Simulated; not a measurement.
# Al2P2Zr3In, a composed functional: a self-consistent calculation at fixed positions

Program: an electronic-structure code (development build), plane waves with its own PAW datasets. The cell is a stack of two films. It was generated, and needn't be a real material.

## Input

Lengths are in Å, energies in eV and positions fractional. Keys for the starting density, mixing and convergence are left out.

```yaml
crystal:
  lattice:
    - [4.943939, 0.078899, 0.140405]
    - [0.066222, 4.242376, -0.013901]
    - [0.254756, -0.030051, 9.147574]
  atoms:
    - { symbol: Al, position: [0.335779, 0.046693, 0.089758] }
    - { symbol: Al, position: [0.6968, 0.5713, 0.318614] }
    - { symbol: P, position: [0.428371, 0.600866, 0.128362] }
    - { symbol: P, position: [0.995445, 0.153635, 0.341123] }
    - { symbol: Zr, position: [0.5236, 0.585673, 0.566035] }
    - { symbol: Zr, position: [0.996468, 0.50778, 0.804275] }
    - { symbol: Zr, position: [0.53498, 0.107448, 0.796741] }
    - { symbol: In, position: [0.998173, 0.057908, 0.589152] }
kpoints:
  mp_grid: { grid: [4, 4, 2], shift: [0.5, 0.0, 0.5] }
magnetization:
  spin_polarized: false
scf:
  occupations: { method: fermi_dirac }
  lower_state_search: "off"
hamiltonian:
  pseudopotentials: { kind: paw }
  xc: { exchange: rpw86, correlation: vwn5 }
basis:
  ecutwfc: 420
```

## Result

- Free energy: -21194.7396 eV per cell, -2649.3425 eV per atom (its zero depends on the PAW datasets)
- Energy extrapolated to zero smearing: -21194.6316 eV per cell
- Valence electrons: 65
- k-points at the start of the run: 16
- Spin: not polarised

Electrons near each atom are the smooth valence density's integral over a sphere (radii in Å: Al 1.40, P 1.39, Zr 1.40, In 1.40). The spheres may overlap, only waves up to 11 Å⁻¹ are summed, and the values aren't ionic charges.

| Atom | Electrons |
|---|---|
| Al 1 | 2.48 |
| Al 2 | 2.49 |
| P 3 | 4.88 |
| P 4 | 4.64 |
| Zr 5 | 10.20 |
| Zr 6 | 10.06 |
| Zr 7 | 10.17 |
| In 8 | 11.86 |

Long-wave Fourier components of the smooth valence density, as its integral over the cell times exp(-iG·r), in electrons:

| h k l | d, Å | Re | Im |
|---|---|---|---|
| 0 0 1 | 9.136 | -11.7 | 21.1 |
| 1 0 0 | 4.936 | 0.61 | 2.35 |
| 0 0 2 | 4.568 | -5.72 | -5.87 |
| 1 0 1 | 4.449 | -7.45 | -1.23 |
| 1 0 -1 | 4.244 | -1.61 | -5.29 |
| 0 1 0 | 4.241 | -0.36 | -4.50 |
| 0 1 -1 | 3.858 | -7.07 | -1.27 |
| 0 1 1 | 3.835 | 0.93 | 1.00 |
| 1 0 2 | 3.451 | -4.02 | 1.02 |
| 1 1 0 | 3.268 | 5.12 | -5.30 |
| 1 0 -2 | 3.262 | 0.72 | -3.46 |
| 1 -1 0 | 3.167 | 3.85 | 4.66 |
| 0 1 -2 | 3.120 | -3.56 | 6.34 |
| 1 1 1 | 3.108 | -17.5 | 1.90 |

This state isn't known to be the ground state.
